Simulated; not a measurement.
# N2C2S2SiH10, PBE: a self-consistent calculation at fixed positions

Program: an electronic-structure code (development build), plane waves with its own PAW datasets. The system is an isolated atom, molecule or cluster in a periodic box.

## Input

Lengths are in Å, energies in eV and positions fractional. Keys for the starting density, mixing and convergence are left out.

```yaml
crystal:
  lattice:
    - [14.354383, 0.0, 0.0]
    - [0.0, 13.092312, 0.0]
    - [0.0, 0.0, 13.460874]
  atoms:
    - { symbol: "N", position: [0.664254102, 0.619495416, 0.601785112] }
    - { symbol: C, position: [0.565671892, 0.594284013, 0.604821266] }
    - { symbol: S, position: [0.544301501, 0.470405116, 0.551563462] }
    - { symbol: S, position: [0.554622541, 0.515718737, 0.403425971] }
    - { symbol: "N", position: [0.436417014, 0.530125549, 0.375231683] }
    - { symbol: C, position: [0.393303704, 0.603042918, 0.442252384] }
    - { symbol: Si, position: [0.376835925, 0.409223669, 0.384194164] }
    - { symbol: H, position: [0.700765464, 0.56297983, 0.638379899] }
    - { symbol: H, position: [0.685173037, 0.616064907, 0.528321069] }
    - { symbol: H, position: [0.543809256, 0.593836217, 0.680902825] }
    - { symbol: H, position: [0.526993933, 0.651555762, 0.565996117] }
    - { symbol: H, position: [0.385979947, 0.572615535, 0.517097553] }
    - { symbol: H, position: [0.323794715, 0.623176461, 0.414902226] }
    - { symbol: H, position: [0.431472042, 0.671919892, 0.446040927] }
    - { symbol: H, position: [0.299234536, 0.408220609, 0.319097175] }
    - { symbol: H, position: [0.346372654, 0.392616995, 0.480685257] }
    - { symbol: H, position: [0.437990956, 0.328080108, 0.354900315] }
kpoints:
  mp_grid: { grid: [1, 1, 1], shift: [0.0, 0.0, 0.0] }
magnetization:
  spin_polarized: false
scf:
  occupations: { method: fermi_dirac }
  lower_state_search: "off"
hamiltonian:
  pseudopotentials: { kind: paw }
  xc: pbe
basis:
  ecutwfc: 420
```

## Result

- Free energy: -3869.0560 eV per cell, -227.5915 eV per atom (its zero depends on the PAW datasets)
- Energy extrapolated to zero smearing: -3869.0560 eV per cell
- Valence electrons: 44
- k-points at the start of the run: 1
- Spin: not polarised

Electrons near each atom are the smooth valence density's integral over a sphere (radii in Å: N 1.02, C 1.06, S 1.32, Si 1.40, H 0.66). The spheres may overlap, only waves up to 11 Å⁻¹ are summed, and the values aren't ionic charges.

| Atom | Electrons |
|---|---|
| N 1 | 5.44 |
| C 2 | 4.69 |
| S 3 | 5.63 |
| S 4 | 5.66 |
| N 5 | 5.28 |
| C 6 | 4.78 |
| Si 7 | 4.50 |
| H 8 | 0.94 |
| H 9 | 0.94 |
| H 10 | 0.90 |
| H 11 | 0.91 |
| H 12 | 0.89 |
| H 13 | 0.87 |
| H 14 | 0.92 |
| H 15 | 0.77 |
| H 16 | 0.79 |
| H 17 | 0.76 |

Long-wave Fourier components of the smooth valence density, as its integral over the cell times exp(-iG·r), in electrons:

| h k l | d, Å | Re | Im |
|---|---|---|---|
| 1 0 0 | 14.354 | -33.8 | 0.64 |
| 0 0 1 | 13.461 | -34.7 | -3.81 |
| 0 1 0 | 13.092 | -36.2 | 8.54 |
| 1 0 1 | 9.819 | 17.3 | 2.81 |
| 1 0 -1 | 9.819 | 36.3 | -4.33 |
| 1 1 0 | 9.673 | 23.8 | -6.75 |
| 1 -1 0 | 9.673 | 32.7 | 5.43 |
| 0 1 1 | 9.385 | 24.2 | -3.61 |
| 0 1 -1 | 9.385 | 32.8 | -11.0 |
| 1 1 1 | 7.855 | -9.67 | 0.41 |
| 1 1 -1 | 7.855 | -29.2 | 11.4 |
| 1 -1 1 | 7.855 | -20.5 | -5.57 |
| 1 -1 -1 | 7.855 | -30.1 | -3.11 |
| 2 0 0 | 7.177 | 12.8 | -0.38 |

This state isn't known to be the ground state.
